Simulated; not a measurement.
# Ir4K4, PBE: a self-consistent calculation at fixed positions

Program: an electronic-structure code (development build), plane waves with its own PAW datasets. The cell is a slab in vacuum. It was generated, and needn't be a real material.

## Input

Lengths are in Å, energies in eV and positions fractional. Keys for the starting density, mixing and convergence are left out.

```yaml
crystal:
  lattice:
    - [5.040969, 0.0, 0.0]
    - [-2.496936, 7.083789, 0.0]
    - [0.0, 0.0, 17.356053]
  atoms:
    - { symbol: Ir, position: [0.037752, 0.904645, 0.044758] }
    - { symbol: Ir, position: [0.372659, 0.533089, 0.222132] }
    - { symbol: Ir, position: [0.237439, 0.223001, 0.14374] }
    - { symbol: Ir, position: [0.477309, 0.849417, 0.319619] }
    - { symbol: K, position: [0.547612, 0.959495, 0.147497] }
    - { symbol: K, position: [0.867445, 0.558933, 0.334999] }
    - { symbol: K, position: [0.837419, 0.485388, 0.126465] }
    - { symbol: K, position: [0.168359, 0.17003, 0.305306] }
kpoints:
  mp_grid: { grid: [4, 3, 1], shift: [0.0, 0.0, 0.0] }
magnetization:
  spin_polarized: false
scf:
  occupations: { method: fermi_dirac }
  lower_state_search: "off"
hamiltonian:
  pseudopotentials: { kind: paw }
  xc: pbe
basis:
  ecutwfc: 420
```

## Result

- Free energy: -53879.5898 eV per cell, -6734.9487 eV per atom (its zero depends on the PAW datasets)
- Energy extrapolated to zero smearing: -53879.2939 eV per cell
- Valence electrons: 104
- k-points at the start of the run: 7
- Spin: not polarised

Electrons near each atom are the smooth valence density's integral over a sphere (radii in Å: Ir 1.40, K 1.40). The spheres may overlap, only waves up to 11 Å⁻¹ are summed, and the values aren't ionic charges.

| Atom | Electrons |
|---|---|
| Ir 1 | 15.51 |
| Ir 2 | 15.73 |
| Ir 3 | 15.69 |
| Ir 4 | 15.61 |
| K 5 | 7.96 |
| K 6 | 7.88 |
| K 7 | 7.93 |
| K 8 | 7.94 |

Long-wave Fourier components of the smooth valence density, as its integral over the cell times exp(-iG·r), in electrons:

| h k l | d, Å | Re | Im |
|---|---|---|---|
| 0 0 1 | 17.356 | 26.4 | -78.5 |
| 0 0 2 | 8.678 | -28.3 | -20.9 |
| 0 1 0 | 7.084 | 5.69 | 6.58 |
| 0 1 1 | 6.559 | 10.8 | -1.11 |
| 0 1 -1 | 6.559 | 6.62 | -7.60 |
| 0 0 3 | 5.785 | 4.64 | -4.62 |
| 0 1 2 | 5.488 | 1.46 | 2.46 |
| 0 1 -2 | 5.488 | 30.9 | 3.57 |
| 1 0 0 | 4.754 | -3.88 | -21.7 |
| 1 -1 0 | 4.744 | 15.0 | 2.03 |
| 1 0 1 | 4.585 | -5.89 | 4.98 |
| 1 0 -1 | 4.585 | 30.6 | -20.0 |
| 1 -1 1 | 4.576 | 24.7 | -19.3 |
| 1 -1 -1 | 4.576 | 4.86 | -2.45 |

This state isn't known to be the ground state.
